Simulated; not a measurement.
# ReF6K2, PBEsol with spin-orbit coupling: a self-consistent calculation at fixed positions

Program: an electronic-structure code (development build), plane waves with its own PAW datasets. The cell matches entry 2242480 of the Crystallography Open Database, at 1.031 times its volume per atom.

## Input

Lengths are in Å, energies in eV and positions fractional. Keys for the starting density, mixing and convergence are left out.

```yaml
crystal:
  lattice:
    - [2.946631, 5.103712, 0.0]
    - [-2.946631, 5.103712, 0.0]
    - [0.0, 0.0, 4.592178]
  atoms:
    - { symbol: Re, position: [0.0, 0.0, 0.0] }
    - { symbol: F, position: [0.3254, 0.8373, 0.2299] }
    - { symbol: F, position: [0.8373, 0.3254, 0.2299] }
    - { symbol: F, position: [0.8373, 0.8373, 0.2299] }
    - { symbol: F, position: [0.1627, 0.1627, 0.7701] }
    - { symbol: F, position: [0.1627, 0.6746, 0.7701] }
    - { symbol: F, position: [0.6746, 0.1627, 0.7701] }
    - { symbol: K, position: [0.3333, 0.3334, 0.2955] }
    - { symbol: K, position: [0.6667, 0.6666, 0.7045] }
kpoints:
  mp_grid: { grid: [4, 4, 4], shift: [0.0, 0.0, 0.0] }
magnetization:
  noncollinear: true
  spin_orbit: true
scf:
  occupations: { method: gaussian, width: 0.0376 }
hamiltonian:
  pseudopotentials: { kind: paw_fr }
  xc: pbesol
basis:
  ecutwfc: 420
```

## Result

- Free energy: -18603.1070 eV per cell, -2067.0119 eV per atom (its zero depends on the PAW datasets)
- Energy extrapolated to zero smearing: -18603.0994 eV per cell
- Valence electrons: 75
- k-points at the start of the run: 24
- Spin: spinor wavefunctions, with every site's spin moment under 0.01 μB

Electrons near each atom are the smooth valence density's integral over a sphere (radii in Å: Re 1.40, F 0.96, K 1.40). The spheres may overlap, only waves up to 11 Å⁻¹ are summed, and the values aren't ionic charges.

| Atom | Electrons |
|---|---|
| Re 1 | 14.13 |
| F 2 | 6.71 |
| F 3 | 6.71 |
| F 4 | 6.71 |
| F 5 | 6.71 |
| F 6 | 6.71 |
| F 7 | 6.71 |
| K 8 | 7.81 |
| K 9 | 7.81 |

Long-wave Fourier components of the smooth valence density, as its integral over the cell times exp(-iG·r), in electrons:

| h k l | d, Å | Re | Im |
|---|---|---|---|
| 0 1 0 | 5.104 | 12.2 | 0.00 |
| 1 0 0 | 5.104 | 12.2 | 0.00 |
| 1 1 0 | 5.104 | 12.2 | 0.00 |
| 0 0 1 | 4.592 | 12.1 | 0.00 |
| 0 1 1 | 3.414 | 11.6 | 0.00 |
| 0 1 -1 | 3.414 | 11.3 | 0.00 |
| 1 0 1 | 3.414 | 11.6 | 0.00 |
| 1 0 -1 | 3.414 | 11.3 | 0.00 |
| 1 1 1 | 3.414 | 11.3 | 0.00 |
| 1 1 -1 | 3.414 | 11.6 | 0.00 |
| 1 2 0 | 2.947 | 7.08 | 0.00 |
| 1 -1 0 | 2.947 | 7.08 | 0.00 |
| 2 1 0 | 2.947 | 7.08 | 0.00 |
| 0 2 0 | 2.552 | -12.3 | 0.00 |

A later search on this cell and these settings reached a state 85 meV per atom lower, so the state above isn't the ground state.
